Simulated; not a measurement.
# Se2, PBEsol: a self-consistent calculation at fixed positions

Program: an electronic-structure code (development build), plane waves with its own PAW datasets. The cell is a crystal's, with a point defect. It was generated, and needn't be a real material.

## Input

Lengths are in Å, energies in eV and positions fractional. Keys for the starting density, mixing and convergence are left out.

```yaml
crystal:
  lattice:
    - [1.712319, 2.818793, -0.010107]
    - [-1.681573, 2.801041, 0.044555]
    - [-1.797512, 0.966215, 6.464487]
  atoms:
    - { symbol: Se, position: [0.212458, 0.50392, 0.733765] }
    - { symbol: Se, position: [0.359986, 0.173479, 0.27447] }
kpoints:
  mp_grid: { grid: [6, 7, 3], shift: [0.0, 0.0, 0.5] }
magnetization:
  spin_polarized: false
scf:
  occupations: { method: fermi_dirac }
  lower_state_search: "off"
hamiltonian:
  pseudopotentials: { kind: paw }
  xc: pbesol
basis:
  ecutwfc: 420
```

## Result

- Free energy: -10846.2345 eV per cell, -5423.1172 eV per atom (its zero depends on the PAW datasets)
- Energy extrapolated to zero smearing: -10846.1901 eV per cell
- Valence electrons: 32
- k-points at the start of the run: 64
- Spin: not polarised

Electrons near each atom are the smooth valence density's integral over a sphere (radii in Å: Se 1.40). The spheres may overlap, only waves up to 11 Å⁻¹ are summed, and the values aren't ionic charges.

| Atom | Electrons |
|---|---|
| Se 1 | 14.44 |
| Se 2 | 14.44 |

Long-wave Fourier components of the smooth valence density, as its integral over the cell times exp(-iG·r), in electrons:

| h k l | d, Å | Re | Im |
|---|---|---|---|
| 0 0 1 | 6.428 | -3.67 | 0.10 |
| 0 0 2 | 3.214 | -21.6 | 1.12 |
| 1 0 0 | 2.876 | -4.21 | -18.2 |
| 0 1 1 | 2.873 | -9.08 | -13.8 |
| 1 0 -1 | 2.810 | -1.36 | -6.63 |
| 1 1 0 | 2.775 | -12.1 | 12.1 |
| 0 1 0 | 2.743 | -5.43 | -8.71 |
| 1 1 1 | 2.707 | -5.97 | 6.28 |
| 0 1 2 | 2.517 | 7.70 | 11.0 |
| 1 0 1 | 2.473 | 2.61 | 10.1 |
| 1 1 -1 | 2.415 | 8.61 | -8.17 |
| 1 0 -2 | 2.352 | 3.07 | 17.3 |
| 1 1 2 | 2.284 | 11.2 | -12.4 |
| 0 1 -1 | 2.276 | 8.13 | 13.8 |

This state isn't known to be the ground state.
